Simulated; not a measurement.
# F12Br2Pt2, PBE: a self-consistent calculation at fixed positions

Program: an electronic-structure code (development build), plane waves with its own PAW datasets. The cell is a known structure type with other elements put in, then strained and with its atoms displaced. It was generated, and needn't be a real material.

## Input

Lengths are in Å, energies in eV and positions fractional. Keys for the starting density, mixing and convergence are left out.

```yaml
crystal:
  lattice:
    - [5.104655, 0.066461, -0.100685]
    - [0.071548, 5.779729, -0.044723]
    - [-1.787291, -0.086959, 9.068401]
  atoms:
    - { symbol: F, position: [0.355329, 0.067958, 0.298166] }
    - { symbol: F, position: [0.645608, 0.559633, 0.702979] }
    - { symbol: F, position: [0.807994, 0.899853, 0.42657] }
    - { symbol: F, position: [0.194159, 0.407884, 0.575517] }
    - { symbol: F, position: [0.728297, 0.464578, 0.381138] }
    - { symbol: F, position: [0.273418, 0.955567, 0.627191] }
    - { symbol: F, position: [0.293881, 0.015354, 0.951121] }
    - { symbol: F, position: [0.702706, 0.510056, 0.040054] }
    - { symbol: F, position: [0.179976, 0.430288, 0.921987] }
    - { symbol: F, position: [0.818951, 0.936151, 0.079812] }
    - { symbol: Br, position: [0.462051, 0.245479, 0.670985] }
    - { symbol: Br, position: [0.537079, 0.761685, 0.332534] }
    - { symbol: Pt, position: [0.258243, 0.248806, 0.093311] }
    - { symbol: Pt, position: [0.738248, 0.73933, 0.907425] }
    - { symbol: F, position: [0.225045, 0.54192, 0.229961] }
    - { symbol: F, position: [0.771105, 0.042714, 0.774155] }
kpoints:
  mp_grid: { grid: [4, 3, 2], shift: [0.0, 0.0, 0.5] }
magnetization:
  spin_polarized: false
scf:
  occupations: { method: fermi_dirac }
  lower_state_search: "off"
hamiltonian:
  pseudopotentials: { kind: paw }
  xc: pbe
basis:
  ecutwfc: 420
```

## Result

- Free energy: -40293.7178 eV per cell, -2518.3574 eV per atom (its zero depends on the PAW datasets)
- Energy extrapolated to zero smearing: -40293.5178 eV per cell
- Valence electrons: 134
- k-points at the start of the run: 12
- Spin: not polarised

Electrons near each atom are the smooth valence density's integral over a sphere (radii in Å: F 0.96, Br 1.40, Pt 1.40). The spheres may overlap, only waves up to 11 Å⁻¹ are summed, and the values aren't ionic charges.

| Atom | Electrons |
|---|---|
| F 1 | 6.65 |
| F 2 | 6.64 |
| F 3 | 6.73 |
| F 4 | 6.70 |
| F 5 | 6.58 |
| F 6 | 6.58 |
| F 7 | 6.66 |
| F 8 | 6.68 |
| F 9 | 6.66 |
| F 10 | 6.65 |
| Br 11 | 6.63 |
| Br 12 | 6.79 |
| Pt 13 | 16.96 |
| Pt 14 | 16.94 |
| F 15 | 6.64 |
| F 16 | 6.64 |

Long-wave Fourier components of the smooth valence density, as its integral over the cell times exp(-iG·r), in electrons:

| h k l | d, Å | Re | Im |
|---|---|---|---|
| 0 0 1 | 9.031 | 23.0 | 0.62 |
| 0 1 0 | 5.778 | -0.77 | -0.21 |
| 1 0 0 | 4.988 | -12.3 | -0.05 |
| 0 1 -1 | 4.899 | 5.08 | -3.05 |
| 0 1 1 | 4.836 | -5.83 | 1.36 |
| 1 0 -1 | 4.821 | 16.7 | 0.51 |
| 0 0 2 | 4.515 | 9.25 | 0.81 |
| 1 0 1 | 4.020 | -8.46 | -0.47 |
| 1 1 0 | 3.817 | -36.4 | -2.07 |
| 1 0 -2 | 3.769 | 37.6 | 1.46 |
| 1 1 -1 | 3.755 | -20.8 | -2.13 |
| 1 -1 0 | 3.735 | 35.4 | -1.96 |
| 1 -1 -1 | 3.650 | 19.2 | -0.45 |
| 0 1 -2 | 3.583 | 21.3 | -1.79 |

This state isn't known to be the ground state.
